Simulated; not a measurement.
# AuC4F6, r2SCAN: a self-consistent calculation at fixed positions

Program: an electronic-structure code (development build), plane waves with its own PAW datasets. The cell is a known structure type with other elements put in, then strained and with its atoms displaced. It was generated, and needn't be a real material.

## Input

Lengths are in Å, energies in eV and positions fractional. Keys for the starting density, mixing and convergence are left out.

```yaml
crystal:
  lattice:
    - [4.745905, -0.01964, 0.013904]
    - [-1.641473, 5.310386, -0.150673]
    - [-2.000876, -2.40219, 5.576977]
  atoms:
    - { symbol: Au, position: [0.022041, 0.008144, 0.00245] }
    - { symbol: C, position: [0.20284, 0.133399, 0.809354] }
    - { symbol: C, position: [0.779156, 0.864866, 0.195134] }
    - { symbol: F, position: [0.382042, 0.007515, 0.738903] }
    - { symbol: F, position: [0.610604, 0.985219, 0.247559] }
    - { symbol: C, position: [0.195773, 0.327945, 0.730212] }
    - { symbol: C, position: [0.810966, 0.67597, 0.262951] }
    - { symbol: F, position: [0.328357, 0.419831, 0.619058] }
    - { symbol: F, position: [0.668897, 0.588059, 0.385219] }
    - { symbol: F, position: [0.016749, 0.452047, 0.78087] }
    - { symbol: F, position: [0.972711, 0.546976, 0.216192] }
kpoints:
  mp_grid: { grid: [5, 4, 3], shift: [0.5, 0.0, 0.0] }
magnetization:
  spin_polarized: false
scf:
  occupations: { method: fermi_dirac }
  lower_state_search: "off"
hamiltonian:
  pseudopotentials: { kind: paw }
  xc: r2scan
basis:
  ecutwfc: 500
```

## Result

- Free energy: -19018.1797 eV per cell, -1728.9254 eV per atom (its zero depends on the PAW datasets)
- Energy extrapolated to zero smearing: -19018.1327 eV per cell
- Valence electrons: 77
- k-points at the start of the run: 31
- Spin: not polarised

Electrons near each atom are the smooth valence density's integral over a sphere (radii in Å: Au 1.40, C 1.06, F 0.96). The spheres may overlap, only waves up to 11 Å⁻¹ are summed, and the values aren't ionic charges.

| Atom | Electrons |
|---|---|
| Au 1 | 18.21 |
| C 2 | 4.99 |
| C 3 | 5.41 |
| F 4 | 6.86 |
| F 5 | 6.98 |
| C 6 | 6.16 |
| C 7 | 6.15 |
| F 8 | 7.01 |
| F 9 | 6.93 |
| F 10 | 6.91 |
| F 11 | 6.98 |

Long-wave Fourier components of the smooth valence density, as its integral over the cell times exp(-iG·r), in electrons:

| h k l | d, Å | Re | Im |
|---|---|---|---|
| 0 0 1 | 5.514 | 10.7 | -0.16 |
| 0 1 0 | 4.811 | 6.75 | -0.18 |
| 0 1 -1 | 4.750 | 4.13 | -0.49 |
| 1 0 -1 | 4.287 | -5.26 | -1.85 |
| 1 -1 0 | 4.092 | 14.1 | -1.05 |
| 1 0 0 | 4.081 | 14.7 | -1.76 |
| 1 -1 -1 | 3.412 | 7.15 | -0.69 |
| 1 -1 1 | 3.173 | 2.89 | -1.37 |
| 0 1 1 | 3.045 | 32.2 | -1.15 |
| 1 1 -1 | 3.024 | 5.34 | -2.53 |
| 0 1 -2 | 2.999 | 11.7 | 0.00 |
| 1 0 -2 | 2.954 | 13.9 | -1.89 |
| 1 0 1 | 2.759 | 38.2 | -0.93 |
| 0 0 2 | 2.757 | -14.5 | -1.45 |

This state isn't known to be the ground state.
